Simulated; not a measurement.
# Mn, PBEsol: a self-consistent calculation at fixed positions

Program: an electronic-structure code (development build), plane waves with its own PAW datasets. The cell is a known structure type with other elements put in, at an estimated volume. It was generated, and needn't be a real material.

## Input

Lengths are in Å, energies in eV and positions fractional. Keys for the starting density, mixing and convergence are left out.

```yaml
crystal:
  lattice:
    - [0.0, 1.849949, 1.849949]
    - [1.849949, 0.0, 1.849949]
    - [1.849949, 1.849949, 0.0]
  atoms:
    - { symbol: Mn, position: [0.0, 0.0, 0.0] }
kpoints:
  mp_grid: { grid: [8, 8, 8], shift: [0.0, 0.0, 0.0] }
magnetization:
  spin_polarized: false
scf:
  occupations: { method: fermi_dirac }
  lower_state_search: "off"
hamiltonian:
  pseudopotentials: { kind: paw }
  xc: pbesol
basis:
  ecutwfc: 420
```

## Result

- Free energy: -3868.4215 eV per cell, -3868.4215 eV per atom (its zero depends on the PAW datasets)
- Energy extrapolated to zero smearing: -3868.3885 eV per cell
- Valence electrons: 15
- k-points at the start of the run: 29
- Spin: not polarised

Electrons near each atom are the smooth valence density's integral over a sphere (radii in Å: Mn 1.40). The spheres may overlap, only waves up to 11 Å⁻¹ are summed, and the values aren't ionic charges.

| Atom | Electrons |
|---|---|
| Mn 1 | 14.71 |

Long-wave Fourier components of the smooth valence density, as its integral over the cell times exp(-iG·r), in electrons:

| h k l | d, Å | Re | Im |
|---|---|---|---|
| 0 1 0 | 2.136 | 7.91 | 0.00 |
| 1 0 0 | 2.136 | 7.91 | 0.00 |
| 1 1 1 | 2.136 | 7.91 | 0.00 |
| 0 0 1 | 2.136 | 7.91 | 0.00 |
| 0 1 1 | 1.850 | 6.79 | 0.00 |
| 1 0 1 | 1.850 | 6.79 | 0.00 |
| 1 1 0 | 1.850 | 6.79 | 0.00 |
| 0 1 -1 | 1.308 | 4.08 | 0.00 |
| 1 0 -1 | 1.308 | 4.08 | 0.00 |
| 1 1 2 | 1.308 | 4.08 | 0.00 |
| 1 2 1 | 1.308 | 4.08 | 0.00 |
| 1 -1 0 | 1.308 | 4.08 | 0.00 |
| 2 1 1 | 1.308 | 4.08 | 0.00 |
| 0 1 2 | 1.116 | 2.80 | 0.00 |

This state isn't known to be the ground state.
